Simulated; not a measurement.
# O6TiLaBa2, PBE: a self-consistent calculation at fixed positions

Program: an electronic-structure code (development build), plane waves with its own PAW datasets. The cell is a known structure type with other elements put in, then strained and with its atoms displaced. It was generated, and needn't be a real material.

## Input

Lengths are in Å, energies in eV and positions fractional. Keys for the starting density, mixing and convergence are left out.

```yaml
crystal:
  lattice:
    - [3.170508, 2.991831, 4.111396]
    - [3.168648, -3.045387, 4.15063]
    - [3.076248, 3.047263, -4.045382]
  atoms:
    - { symbol: O, position: [0.273896, 0.605779, 0.333383] }
    - { symbol: O, position: [0.738022, 0.414678, 0.701803] }
    - { symbol: Ti, position: [0.464071, 0.494281, 0.013117] }
    - { symbol: La, position: [0.003284, 0.522133, 0.516105] }
    - { symbol: Ba, position: [0.736728, 0.010299, 0.249505] }
    - { symbol: Ba, position: [0.202665, 0.025119, 0.754348] }
    - { symbol: O, position: [0.302535, 0.968746, 0.180669] }
    - { symbol: O, position: [0.243544, 0.534073, 0.789913] }
    - { symbol: O, position: [0.710298, 0.040661, 0.801815] }
    - { symbol: O, position: [0.789519, 0.478403, 0.180865] }
kpoints:
  mp_grid: { grid: [4, 4, 4], shift: [0.0, 0.5, 0.5] }
magnetization:
  spin_polarized: true
  magnetic_field: 36.32
scf:
  occupations: { method: fermi_dirac }
hamiltonian:
  pseudopotentials: { kind: paw }
  xc: pbe
basis:
  ecutwfc: 420
```

## Result

- Free energy: -24065.8840 eV per cell, -2406.5884 eV per atom (its zero depends on the PAW datasets)
- Energy extrapolated to zero smearing: -24065.8088 eV per cell
- Valence electrons: 79
- k-points at the start of the run: 32
- Spin: collinear
- Total spin moment of the cell: about 0.9 μB

Electrons near each atom are the smooth valence density's integral over a sphere (radii in Å: O 0.95, Ti 1.40, La 1.40, Ba 1.40). The spheres may overlap, only waves up to 11 Å⁻¹ are summed, and the values aren't ionic charges. The spin moments are the program's own, from other spheres that don't overlap.

| Atom | Electrons | Spin moment, μB |
|---|---|---|
| O 1 | 5.80 | 0.02 |
| O 2 | 5.59 | 0.31 |
| Ti 3 | 11.86 | -0.02 |
| La 4 | 8.53 | 0.01 |
| Ba 5 | 7.39 | 0.00 |
| Ba 6 | 7.46 | 0.00 |
| O 7 | 5.57 | 0.23 |
| O 8 | 5.70 | 0.04 |
| O 9 | 5.69 | 0.04 |
| O 10 | 5.58 | 0.22 |

Long-wave Fourier components of the smooth valence density, as its integral over the cell times exp(-iG·r), in electrons:

| h k l | d, Å | Re | Im |
|---|---|---|---|
| 1 1 0 | 5.026 | 9.62 | 2.85 |
| 0 0 1 | 4.890 | 5.85 | 1.04 |
| 0 1 -1 | 4.883 | -4.75 | -1.36 |
| 1 0 0 | 4.821 | -3.51 | -1.98 |
| 1 0 1 | 4.342 | -13.5 | 2.62 |
| 0 1 0 | 4.338 | -13.0 | -0.03 |
| 1 1 -1 | 4.077 | 12.8 | -2.02 |
| 1 1 1 | 3.122 | 5.19 | 0.43 |
| 1 -1 1 | 3.018 | 8.83 | 1.39 |
| 1 2 -1 | 3.015 | -12.0 | -0.97 |
| 2 1 0 | 2.987 | -10.5 | -6.57 |
| 0 1 -2 | 2.957 | -8.97 | -0.38 |
| 1 0 -1 | 2.928 | -9.32 | -2.26 |
| 1 2 0 | 2.650 | -11.3 | -1.40 |

This state isn't known to be the ground state.
